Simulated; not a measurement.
# InS2Rb, a composed functional: a self-consistent calculation at fixed positions

Program: an electronic-structure code (development build), plane waves with its own PAW datasets. The cell is a known structure type with other elements put in, then strained and with its atoms displaced. It was generated, and needn't be a real material.

## Input

Lengths are in Å, energies in eV and positions fractional. Keys for the starting density, mixing and convergence are left out.

```yaml
crystal:
  lattice:
    - [1.940747, 3.407438, 0.026518]
    - [-1.904511, 3.386517, 0.016884]
    - [-1.898344, 1.169315, 7.391084]
  atoms:
    - { symbol: In, position: [0.59158, 0.909523, 0.483631] }
    - { symbol: S, position: [0.173182, 0.613795, 0.683263] }
    - { symbol: S, position: [0.73929, 0.564515, 0.284925] }
    - { symbol: Rb, position: [0.96978, 0.974033, 0.035167] }
kpoints:
  mp_grid: { grid: [5, 6, 3], shift: [0.0, 0.5, 0.0] }
magnetization:
  spin_polarized: false
scf:
  occupations: { method: fermi_dirac }
  lower_state_search: "off"
hamiltonian:
  pseudopotentials: { kind: paw }
  xc: { exchange: rpw86, correlation: pbe }
basis:
  ecutwfc: 420
```

## Result

- Free energy: -10784.2272 eV per cell, -2696.0568 eV per atom (its zero depends on the PAW datasets)
- Energy extrapolated to zero smearing: -10784.2272 eV per cell
- Valence electrons: 34
- k-points at the start of the run: 45
- Spin: not polarised

Electrons near each atom are the smooth valence density's integral over a sphere (radii in Å: In 1.40, S 1.32, Rb 1.40). The spheres may overlap, only waves up to 11 Å⁻¹ are summed, and the values aren't ionic charges.

| Atom | Electrons |
|---|---|
| In 1 | 11.66 |
| S 2 | 5.38 |
| S 3 | 5.61 |
| Rb 4 | 7.56 |

Long-wave Fourier components of the smooth valence density, as the integral over the cell of the density times exp(-iG·r), in electrons:

| h k l | d, Å | Re | Im |
|---|---|---|---|
| 0 0 1 | 7.388 | -7.40 | -3.17 |
| 0 0 2 | 3.694 | 7.53 | -1.59 |
| 1 1 0 | 3.351 | -4.07 | 1.77 |
| 1 0 0 | 3.329 | -0.91 | 5.68 |
| 0 1 1 | 3.295 | -0.65 | -5.67 |
| 1 1 1 | 3.259 | 6.88 | 2.44 |
| 1 0 -1 | 3.208 | 4.41 | -4.26 |
| 0 1 0 | 3.188 | 6.14 | 8.15 |
| 1 0 1 | 2.888 | 14.5 | -1.78 |
| 1 1 -1 | 2.880 | 15.0 | -0.51 |
| 0 1 2 | 2.857 | 13.0 | 2.36 |
| 1 1 2 | 2.713 | -0.24 | -1.88 |
| 1 0 -2 | 2.665 | -0.14 | 6.91 |
| 0 1 -1 | 2.660 | -1.27 | -3.00 |

This state isn't known to be the ground state.
